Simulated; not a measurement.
# OH, PBE: a self-consistent calculation at fixed positions

Program: an electronic-structure code (development build), plane waves with its own PAW datasets. The system is an isolated atom, molecule or cluster in a periodic box.

## Input

Lengths are in Å, energies in eV and positions fractional. Keys for the starting density, mixing and convergence are left out.

```yaml
crystal:
  lattice:
    - [10.103151, 0.0, 0.0]
    - [0.0, 11.178891, 0.0]
    - [0.0, 0.0, 10.808928]
  atoms:
    - { symbol: O, position: [0.513122749, 0.466979062, 0.467285948], spin: 1.0 }
    - { symbol: H, position: [0.486877251, 0.533020938, 0.532714052], spin: 0.0 }
kpoints:
  mp_grid: { grid: [1, 1, 1], shift: [0.0, 0.0, 0.0] }
magnetization:
  spin_polarized: true
scf:
  occupations: { method: fermi_dirac, width: 0.0629 }
hamiltonian:
  pseudopotentials: { kind: paw }
  xc: pbe
basis:
  ecutwfc: 420
```

## Result

- Free energy: -580.1178 eV per cell, -290.0589 eV per atom (its zero depends on the PAW datasets)
- Energy extrapolated to zero smearing: -580.1174 eV per cell
- Valence electrons: 7
- k-points at the start of the run: 1
- Spin: collinear
- Total spin moment of the cell: about 1.0 μB

Electrons near each atom are the smooth valence density's integral over a sphere (radii in Å: O 0.95, H 0.66). The spheres may overlap, only waves up to 11 Å⁻¹ are summed, and the values aren't ionic charges. The spin moments are the program's own, from other spheres that don't overlap.

| Atom | Electrons | Spin moment, μB |
|---|---|---|
| O 1 | 5.40 | 0.38 |
| H 2 | 0.85 | -0.01 |

Long-wave Fourier components of the smooth valence density, as its integral over the cell times exp(-iG·r), in electrons:

| h k l | d, Å | Re | Im |
|---|---|---|---|
| 0 1 0 | 11.179 | -6.66 | -1.13 |
| 0 0 1 | 10.809 | -6.66 | -1.12 |
| 1 0 0 | 10.103 | -6.71 | 0.45 |
| 0 1 1 | 7.771 | 6.05 | 2.13 |
| 0 1 -1 | 7.771 | 6.63 | 0.01 |
| 1 1 0 | 7.495 | 6.49 | 0.66 |
| 1 -1 0 | 7.495 | 6.29 | -1.51 |
| 1 0 1 | 7.381 | 6.48 | 0.65 |
| 1 0 -1 | 7.381 | 6.28 | -1.50 |
| 1 1 1 | 6.160 | -5.99 | -1.65 |
| 1 1 -1 | 6.160 | -6.36 | 0.41 |
| 1 -1 1 | 6.160 | -6.36 | 0.43 |
| 1 -1 -1 | 6.160 | -5.62 | 2.44 |
| 0 2 0 | 5.589 | 5.76 | 2.04 |

This state isn't known to be the ground state.
